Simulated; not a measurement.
# O6CaBa2W, r2SCAN: a self-consistent calculation at fixed positions

Program: an electronic-structure code (development build), plane waves with its own PAW datasets. The cell is a slab in vacuum. It was generated, and needn't be a real material.

## Input

Lengths are in Å, energies in eV and positions fractional. Keys for the starting density, mixing and convergence are left out.

```yaml
crystal:
  lattice:
    - [6.437109, 0.0, 0.0]
    - [3.334834, 5.045629, 0.0]
    - [0.0, 0.0, 20.974291]
  atoms:
    - { symbol: O, position: [0.180578, 0.072561, 0.46265355] }
    - { symbol: O, position: [0.095496, 0.611134, 0.45001042] }
    - { symbol: O, position: [0.470815, 0.524569, 0.58097437] }
    - { symbol: O, position: [0.492855, 0.972073, 0.59474196] }
    - { symbol: Ca, position: [0.324475, 0.297309, 0.5324786] }
    - { symbol: Ba, position: [0.646769, 0.598862, 0.45453784] }
    - { symbol: Ba, position: [0.995495, 0.95411, 0.57854078] }
    - { symbol: W, position: [0.988256, 0.935886, 0.40525804] }
    - { symbol: O, position: [0.996713, 0.470331, 0.59393953] }
    - { symbol: O, position: [0.669089, 0.102587, 0.45777782] }
kpoints:
  mp_grid: { grid: [4, 4, 1], shift: [0.0, 0.0, 0.0] }
magnetization:
  spin_polarized: false
scf:
  occupations: { method: fermi_dirac }
  lower_state_search: "off"
hamiltonian:
  pseudopotentials: { kind: paw }
  xc: r2scan
efield:
  axis: 3
  dipole_correction: true
  amplitude: 0.187
basis:
  ecutwfc: 500
```

## Result

- Free energy: -27554.9196 eV per cell, -2755.4920 eV per atom (its zero depends on the PAW datasets)
- Energy extrapolated to zero smearing: -27554.7113 eV per cell
- Valence electrons: 80
- k-points at the start of the run: 10
- Spin: not polarised

Electrons near each atom are the smooth valence density's integral over a sphere (radii in Å: O 0.95, Ca 1.40, Ba 1.40, W 1.40). The spheres may overlap, only waves up to 11 Å⁻¹ are summed, and the values aren't ionic charges.

| Atom | Electrons |
|---|---|
| O 1 | 5.52 |
| O 2 | 5.60 |
| O 3 | 5.42 |
| O 4 | 5.36 |
| Ca 5 | 8.81 |
| Ba 6 | 7.29 |
| Ba 7 | 7.28 |
| W 8 | 12.24 |
| O 9 | 5.38 |
| O 10 | 5.56 |

Long-wave Fourier components of the smooth valence density, as the integral over the cell of the density times exp(-iG·r), in electrons:

| h k l | d, Å | Re | Im |
|---|---|---|---|
| 0 0 1 | 20.974 | -71.3 | 1.02 |
| 0 0 2 | 10.487 | 48.4 | -1.31 |
| 0 0 3 | 6.991 | -20.0 | 0.01 |
| 1 1 0 | 5.484 | 4.31 | 9.17 |
| 1 0 0 | 5.370 | 8.66 | -5.35 |
| 1 1 1 | 5.305 | -0.93 | -15.1 |
| 1 1 -1 | 5.305 | -5.25 | -1.30 |
| 0 0 4 | 5.244 | -4.91 | 3.33 |
| 1 0 1 | 5.202 | -3.73 | -1.42 |
| 1 0 -1 | 5.202 | -9.50 | 12.1 |
| 0 1 0 | 5.046 | 8.06 | 0.81 |
| 0 1 1 | 4.906 | -3.22 | -5.23 |
| 0 1 -1 | 4.906 | -9.59 | 5.78 |
| 1 1 2 | 4.859 | -2.99 | 16.4 |

This state isn't known to be the ground state.
